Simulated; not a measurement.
# Sn2Ni6, r2SCAN with spin-orbit coupling: a self-consistent calculation at fixed positions

Program: an electronic-structure code (development build), plane waves with its own PAW datasets. The cell matches entry 1534846 of the Crystallography Open Database, at 1.046 times its volume per atom.

## Input

Lengths are in Å, energies in eV and positions fractional. Keys for the starting density, mixing and convergence are left out.

```yaml
crystal:
  lattice:
    - [2.687807, 4.655413, 0.0]
    - [-2.687807, 4.655413, 0.0]
    - [0.0, 0.0, 4.311658]
  atoms:
    - { symbol: Sn, position: [0.3333, 0.3334, 0.25] }
    - { symbol: Sn, position: [0.6666, 0.6667, 0.75] }
    - { symbol: Ni, position: [0.83919, 0.83919, 0.25] }
    - { symbol: Ni, position: [0.16081, 0.67838, 0.75] }
    - { symbol: Ni, position: [0.32162, 0.83919, 0.25] }
    - { symbol: Ni, position: [0.16081, 0.16081, 0.75] }
    - { symbol: Ni, position: [0.83919, 0.32162, 0.25] }
    - { symbol: Ni, position: [0.67838, 0.16081, 0.75] }
kpoints:
  mp_grid: { grid: [4, 4, 4], shift: [0.0, 0.0, 0.0] }
magnetization:
  noncollinear: true
  spin_orbit: true
scf:
  occupations: { method: fermi_dirac }
hamiltonian:
  pseudopotentials: { kind: paw_fr }
  xc: r2scan
basis:
  ecutwfc: 500
```

## Result

- Free energy: -47120.2287 eV per cell, -5890.0286 eV per atom (its zero depends on the PAW datasets)
- Energy extrapolated to zero smearing: -47120.1219 eV per cell
- Valence electrons: 136
- k-points at the start of the run: 21
- Spin: spinor wavefunctions, with every site's spin moment under 0.01 μB

Electrons near each atom are the smooth valence density's integral over a sphere (radii in Å: Sn 1.40, Ni 1.38). The spheres may overlap, only waves up to 11 Å⁻¹ are summed, and the values aren't ionic charges.

| Atom | Electrons |
|---|---|
| Sn 1 | 12.46 |
| Sn 2 | 12.46 |
| Ni 3 | 17.74 |
| Ni 4 | 17.74 |
| Ni 5 | 17.74 |
| Ni 6 | 17.74 |
| Ni 7 | 17.74 |
| Ni 8 | 17.74 |

Long-wave Fourier components of the smooth valence density, as its integral over the cell times exp(-iG·r), in electrons:

| h k l | d, Å | Re | Im |
|---|---|---|---|
| 0 1 0 | 4.655 | 9.16 | 0.00 |
| 1 0 0 | 4.655 | 9.16 | 0.00 |
| 1 1 0 | 4.655 | 9.17 | 0.00 |
| 0 1 1 | 3.163 | 7.48 | 0.00 |
| 0 1 -1 | 3.163 | -7.48 | 0.00 |
| 1 0 1 | 3.163 | 7.48 | 0.00 |
| 1 0 -1 | 3.163 | -7.48 | 0.00 |
| 1 1 1 | 3.163 | -7.48 | 0.00 |
| 1 1 -1 | 3.163 | 7.48 | 0.00 |
| 1 -1 0 | 2.688 | -10.7 | 0.01 |
| 1 2 0 | 2.688 | -10.7 | 0.00 |
| 2 1 0 | 2.688 | -10.7 | 0.00 |
| 0 2 0 | 2.328 | -41.4 | 0.00 |
| 2 0 0 | 2.328 | -41.4 | 0.00 |

This state isn't known to be the ground state.
